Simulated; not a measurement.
# AuCrS2, r2SCAN: a self-consistent calculation at fixed positions

Program: an electronic-structure code (development build), plane waves with its own PAW datasets. The cell is strained, with displaced atoms. It was generated, and needn't be a real material.

## Input

Lengths are in Å, energies in eV and positions fractional. Keys for the starting density, mixing and convergence are left out.

```yaml
crystal:
  lattice:
    - [1.729202, 2.864604, 0.015944]
    - [-1.763919, 2.884648, 0.065504]
    - [-1.854166, 1.064838, 7.286027]
  atoms:
    - { symbol: Au, position: [0.827343, 0.352101, 0.500633] }
    - { symbol: Cr, position: [0.33573, 0.343646, 0.996718] }
    - { symbol: S, position: [0.937588, 0.11341, 0.818464] }
    - { symbol: S, position: [0.729642, 0.542908, 0.181705] }
kpoints:
  mp_grid: { grid: [6, 6, 3], shift: [0.0, 0.5, 0.0] }
magnetization:
  spin_polarized: false
scf:
  occupations: { method: fermi_dirac, width: 0.0294 }
  lower_state_search: "off"
hamiltonian:
  pseudopotentials: { kind: paw }
  xc: r2scan
basis:
  ecutwfc: 500
```

## Result

- Free energy: -18358.9635 eV per cell, -4589.7409 eV per atom (its zero depends on the PAW datasets)
- Energy extrapolated to zero smearing: -18358.9536 eV per cell
- Valence electrons: 45
- k-points at the start of the run: 54
- Spin: not polarised

Electrons near each atom are the smooth valence density's integral over a sphere (radii in Å: Au 1.40, Cr 1.40, S 1.32). The spheres may overlap, only waves up to 11 Å⁻¹ are summed, and the values aren't ionic charges.

| Atom | Electrons |
|---|---|
| Au 1 | 17.90 |
| Cr 2 | 13.61 |
| S 3 | 5.58 |
| S 4 | 5.54 |

Long-wave Fourier components of the smooth valence density, as its integral over the cell times exp(-iG·r), in electrons:

| h k l | d, Å | Re | Im |
|---|---|---|---|
| 0 0 1 | 7.243 | -0.17 | 0.33 |
| 0 0 2 | 3.622 | 19.5 | 0.32 |
| 0 1 1 | 2.987 | 3.89 | 5.03 |
| 1 0 0 | 2.938 | 2.60 | 5.63 |
| 1 0 -1 | 2.872 | -10.6 | -18.6 |
| 0 1 0 | 2.863 | -12.2 | -17.4 |
| 1 1 0 | 2.839 | 2.78 | -4.90 |
| 1 1 1 | 2.797 | -9.28 | 18.9 |
| 0 1 2 | 2.669 | -9.06 | -12.4 |
| 1 0 1 | 2.595 | -7.21 | -13.3 |
| 1 1 -1 | 2.512 | -5.87 | 13.5 |
| 1 0 -2 | 2.463 | -1.65 | -1.08 |
| 1 1 2 | 2.428 | -1.44 | 1.27 |
| 0 1 -1 | 2.425 | -0.43 | -1.70 |

This state isn't known to be the ground state.
